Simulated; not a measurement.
# CrO2, PBE: a self-consistent calculation at fixed positions

Program: an electronic-structure code (development build), plane waves with its own PAW datasets. The cell is a known structure type with other elements put in, then strained and with its atoms displaced. It was generated, and needn't be a real material.

## Input

Lengths are in Å, energies in eV and positions fractional. Keys for the starting density, mixing and convergence are left out.

```yaml
crystal:
  lattice:
    - [0.007359, 2.307378, 2.303895]
    - [2.334983, -0.006044, 2.317297]
    - [2.32623, 2.312027, 0.002709]
  atoms:
    - { symbol: Cr, position: [0.036043, 0.985906, 0.993101] }
    - { symbol: O, position: [0.262945, 0.286173, 0.186776] }
    - { symbol: O, position: [0.744849, 0.730103, 0.812268] }
kpoints:
  mp_grid: { grid: [7, 7, 7], shift: [0.0, 0.5, 0.0] }
magnetization:
  spin_polarized: false
scf:
  occupations: { method: fermi_dirac }
  lower_state_search: "off"
hamiltonian:
  pseudopotentials: { kind: paw }
  xc: pbe
basis:
  ecutwfc: 420
```

## Result

- Free energy: -4511.1913 eV per cell, -1503.7304 eV per atom (its zero depends on the PAW datasets)
- Energy extrapolated to zero smearing: -4511.1324 eV per cell
- Valence electrons: 26
- k-points at the start of the run: 172
- Spin: not polarised

Electrons near each atom are the smooth valence density's integral over a sphere (radii in Å: Cr 1.40, O 0.95). The spheres may overlap, only waves up to 11 Å⁻¹ are summed, and the values aren't ionic charges.

| Atom | Electrons |
|---|---|
| Cr 1 | 14.53 |
| O 2 | 5.75 |
| O 3 | 5.75 |

Long-wave Fourier components of the smooth valence density, as its integral over the cell times exp(-iG·r), in electrons:

| h k l | d, Å | Re | Im |
|---|---|---|---|
| 0 1 0 | 2.685 | 7.12 | 0.83 |
| 1 1 1 | 2.676 | 7.22 | -0.71 |
| 0 0 1 | 2.672 | 11.7 | 0.38 |
| 1 0 0 | 2.665 | 7.85 | -1.90 |
| 0 1 1 | 2.327 | 0.52 | 1.36 |
| 1 0 1 | 2.313 | 0.68 | -1.25 |
| 1 1 0 | 2.309 | 0.55 | -0.52 |
| 1 2 1 | 1.645 | 9.45 | -0.57 |
| 1 -1 0 | 1.641 | 9.18 | -1.47 |
| 1 1 2 | 1.640 | 8.85 | -0.52 |
| 0 1 -1 | 1.638 | 8.80 | 0.03 |
| 1 0 -1 | 1.633 | 8.84 | -1.47 |
| 2 1 1 | 1.630 | 9.06 | -2.01 |
| 0 2 1 | 1.405 | 3.65 | 0.89 |

This state isn't known to be the ground state.
